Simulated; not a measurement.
# S2Rb4, a composed functional: a self-consistent calculation at fixed positions

Program: an electronic-structure code (development build), plane waves with its own PAW datasets. The cell is a known structure type with other elements put in, at an estimated volume, with no exact symmetry. It was generated, and needn't be a real material.

## Input

Lengths are in Å, energies in eV and positions fractional. Keys for the starting density, mixing and convergence are left out.

```yaml
crystal:
  lattice:
    - [5.25203688, -0.07756386, -0.0438809]
    - [-0.07756386, 5.29508115, -0.01411766]
    - [-0.07150464, -0.02300566, 8.5119461]
  atoms:
    - { symbol: S, position: [0.262311, 0.252657, 0.207401] }
    - { symbol: S, position: [0.745176, 0.752902, 0.796167] }
    - { symbol: Rb, position: [0.745905, 0.265777, 0.991603] }
    - { symbol: Rb, position: [0.245371, 0.754279, 0.000617] }
    - { symbol: Rb, position: [0.245159, 0.258555, 0.649724] }
    - { symbol: Rb, position: [0.763999, 0.735369, 0.353721] }
kpoints:
  mp_grid: { grid: [4, 4, 2], shift: [0.0, 0.5, 0.0] }
magnetization:
  spin_polarized: false
scf:
  occupations: { method: fermi_dirac }
  lower_state_search: "off"
hamiltonian:
  pseudopotentials: { kind: paw }
  xc:
    exchange: { pbe: { weight: 1.0, kappa: 0.589, mu: 0.2401 } }
    correlation: pbe
basis:
  ecutwfc: 420
```

## Result

- Free energy: -14907.1312 eV per cell, -2484.5219 eV per atom (its zero depends on the PAW datasets)
- Energy extrapolated to zero smearing: -14907.1312 eV per cell
- Valence electrons: 48
- k-points at the start of the run: 16
- Spin: not polarised

Electrons near each atom are the smooth valence density's integral over a sphere (radii in Å: S 1.32, Rb 1.40). The spheres may overlap, only waves up to 11 Å⁻¹ are summed, and the values aren't ionic charges.

| Atom | Electrons |
|---|---|
| S 1 | 5.20 |
| S 2 | 5.22 |
| Rb 3 | 7.51 |
| Rb 4 | 7.51 |
| Rb 5 | 7.42 |
| Rb 6 | 7.42 |

Long-wave Fourier components of the smooth valence density, as its integral over the cell times exp(-iG·r), in electrons:

| h k l | d, Å | Re | Im |
|---|---|---|---|
| 0 0 1 | 8.511 | 9.60 | 0.44 |
| 0 1 0 | 5.293 | -1.44 | 0.02 |
| 1 0 0 | 5.250 | 0.26 | 0.00 |
| 0 1 -1 | 4.506 | -1.21 | -0.26 |
| 1 0 -1 | 4.502 | -1.17 | 0.07 |
| 0 1 1 | 4.483 | 1.39 | 0.34 |
| 1 0 1 | 4.435 | 0.12 | -0.08 |
| 0 0 2 | 4.255 | 1.02 | 0.81 |
| 1 -1 0 | 3.784 | 7.41 | -1.50 |
| 1 1 0 | 3.674 | -7.19 | 0.03 |
| 1 -1 -1 | 3.468 | -12.5 | -0.46 |
| 1 -1 1 | 3.447 | -15.1 | -0.73 |
| 1 1 -1 | 3.392 | 13.4 | -0.50 |
| 1 1 1 | 3.354 | 13.7 | -0.15 |

This state isn't known to be the ground state.
